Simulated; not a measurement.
# Te6IrCs3, PBE: a self-consistent calculation at fixed positions

Program: an electronic-structure code (development build), plane waves with its own PAW datasets. The cell is a known structure type with other elements put in, at an estimated volume. It was generated, and needn't be a real material.

## Input

Lengths are in Å, energies in eV and positions fractional. Keys for the starting density, mixing and convergence are left out.

```yaml
crystal:
  lattice:
    - [0.0, 7.912934, 0.0]
    - [7.912934, 0.0, 0.0]
    - [3.956467, 3.956467, -5.617134]
  atoms:
    - { symbol: Te, position: [0.0, 0.29, 0.0] }
    - { symbol: Te, position: [0.29, 0.0, 0.0] }
    - { symbol: Te, position: [0.0, 0.71, 0.0] }
    - { symbol: Te, position: [0.71, 0.0, 0.0] }
    - { symbol: Ir, position: [0.0, 0.0, 0.0] }
    - { symbol: Te, position: [0.21, 0.21, 0.58] }
    - { symbol: Te, position: [0.79, 0.79, 0.42] }
    - { symbol: Cs, position: [0.5, 0.5, 0.0] }
    - { symbol: Cs, position: [0.75, 0.25, 0.5] }
    - { symbol: Cs, position: [0.25, 0.75, 0.5] }
kpoints:
  mp_grid: { grid: [3, 3, 3], shift: [0.0, 0.0, 0.0] }
magnetization:
  spin_polarized: true
  magnetic_field: 14.13
scf:
  occupations: { method: fermi_dirac }
hamiltonian:
  pseudopotentials: { kind: paw }
  xc: pbe
basis:
  ecutwfc: 420
```

## Result

- Free energy: -70821.9320 eV per cell, -7082.1932 eV per atom (its zero depends on the PAW datasets)
- Energy extrapolated to zero smearing: -70821.7697 eV per cell
- Valence electrons: 140
- k-points at the start of the run: 6
- Spin: collinear, with every site's spin moment under 0.01 μB

Electrons near each atom are the smooth valence density's integral over a sphere (radii in Å: Te 1.40, Ir 1.40, Cs 1.40). The spheres may overlap, only waves up to 11 Å⁻¹ are summed, and the values aren't ionic charges.

| Atom | Electrons |
|---|---|
| Te 1 | 14.38 |
| Te 2 | 14.38 |
| Te 3 | 14.38 |
| Te 4 | 14.38 |
| Ir 5 | 17.61 |
| Te 6 | 14.33 |
| Te 7 | 14.33 |
| Cs 8 | 6.72 |
| Cs 9 | 6.76 |
| Cs 10 | 6.76 |

Long-wave Fourier components of the smooth valence density, as its integral over the cell times exp(-iG·r), in electrons:

| h k l | d, Å | Re | Im |
|---|---|---|---|
| 0 1 0 | 6.469 | 36.2 | 0.00 |
| 0 1 1 | 6.469 | 36.2 | 0.00 |
| 1 0 0 | 6.469 | 36.2 | 0.00 |
| 1 0 1 | 6.469 | 36.2 | 0.00 |
| 0 0 1 | 5.617 | 38.1 | 0.00 |
| 1 1 1 | 5.595 | 21.6 | 0.00 |
| 1 -1 0 | 5.595 | 21.6 | 0.00 |
| 1 1 0 | 3.964 | -5.47 | 0.00 |
| 1 1 2 | 3.964 | -5.47 | 0.00 |
| 1 -1 1 | 3.964 | -5.47 | 0.00 |
| 1 -1 -1 | 3.964 | -5.47 | 0.00 |
| 0 2 1 | 3.957 | 52.0 | 0.00 |
| 2 0 1 | 3.957 | 52.0 | 0.00 |
| 0 1 2 | 3.385 | 8.77 | 0.00 |

This state isn't known to be the ground state.
